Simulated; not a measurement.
# ErZn3, HSE06: a self-consistent calculation at fixed positions

Program: an electronic-structure code (development build), plane waves with its own PAW datasets. The cell is a known structure type with other elements put in, at an estimated volume. It was generated, and needn't be a real material.

## Input

Lengths are in Å, energies in eV and positions fractional. Keys for the starting density, mixing and convergence are left out.

```yaml
crystal:
  lattice:
    - [3.97452, 0.0, 0.0]
    - [0.0, 3.97452, 0.0]
    - [0.0, 0.0, 3.97452]
  atoms:
    - { symbol: Er, position: [0.0, 0.0, 0.0] }
    - { symbol: Zn, position: [0.0, 0.5, 0.5] }
    - { symbol: Zn, position: [0.5, 0.0, 0.5] }
    - { symbol: Zn, position: [0.5, 0.5, 0.0] }
kpoints:
  mp_grid: { grid: [3, 3, 3], shift: [0, 0, 0] }
magnetization:
  spin_polarized: false
scf:
  occupations: { method: fermi_dirac }
hamiltonian:
  pseudopotentials: { kind: paw }
  xc: hse06
basis:
  ecutwfc: 420
```

## Result

The hybrid ran on the mesh above. Its free energy and density were then corrected to a 5×5×5 mesh, by adding the change that a PBE run showed between the two meshes.

- Free energy: -22040.0492 eV per cell, -5510.0123 eV per atom (its zero depends on the PAW datasets)
- Valence electrons: 58
- k-points at the start of the run: 4
- Spin: not polarised

Electrons near each atom are the smooth valence density's integral over a sphere (radii in Å: Er 1.40, Zn 1.40). The spheres may overlap, only waves up to 11 Å⁻¹ are summed, and the values aren't ionic charges.

| Atom | Electrons |
|---|---|
| Er 1 | 20.35 |
| Zn 2 | 11.38 |
| Zn 3 | 11.38 |
| Zn 4 | 11.38 |

Long-wave Fourier components of the smooth valence density, as its integral over the cell times exp(-iG·r), in electrons:

| h k l | d, Å | Re | Im |
|---|---|---|---|
| 0 0 1 | 3.974 | 7.42 | 0.00 |
| 0 1 0 | 3.974 | 7.42 | 0.00 |
| 1 0 0 | 3.974 | 7.42 | 0.00 |
| 0 1 1 | 2.810 | 5.80 | 0.00 |
| 0 1 -1 | 2.810 | 5.80 | 0.00 |
| 1 0 1 | 2.810 | 5.80 | 0.00 |
| 1 0 -1 | 2.810 | 5.80 | 0.00 |
| 1 1 0 | 2.810 | 5.80 | 0.00 |
| 1 -1 0 | 2.810 | 5.80 | 0.00 |
| 1 1 1 | 2.295 | 33.1 | 0.00 |
| 1 1 -1 | 2.295 | 33.1 | 0.00 |
| 1 -1 1 | 2.295 | 33.1 | 0.00 |
| 1 -1 -1 | 2.295 | 33.1 | 0.00 |
| 0 0 2 | 1.987 | 29.4 | 0.00 |

A later search on this cell and these settings reached a lower state, so the state above isn't the ground state.
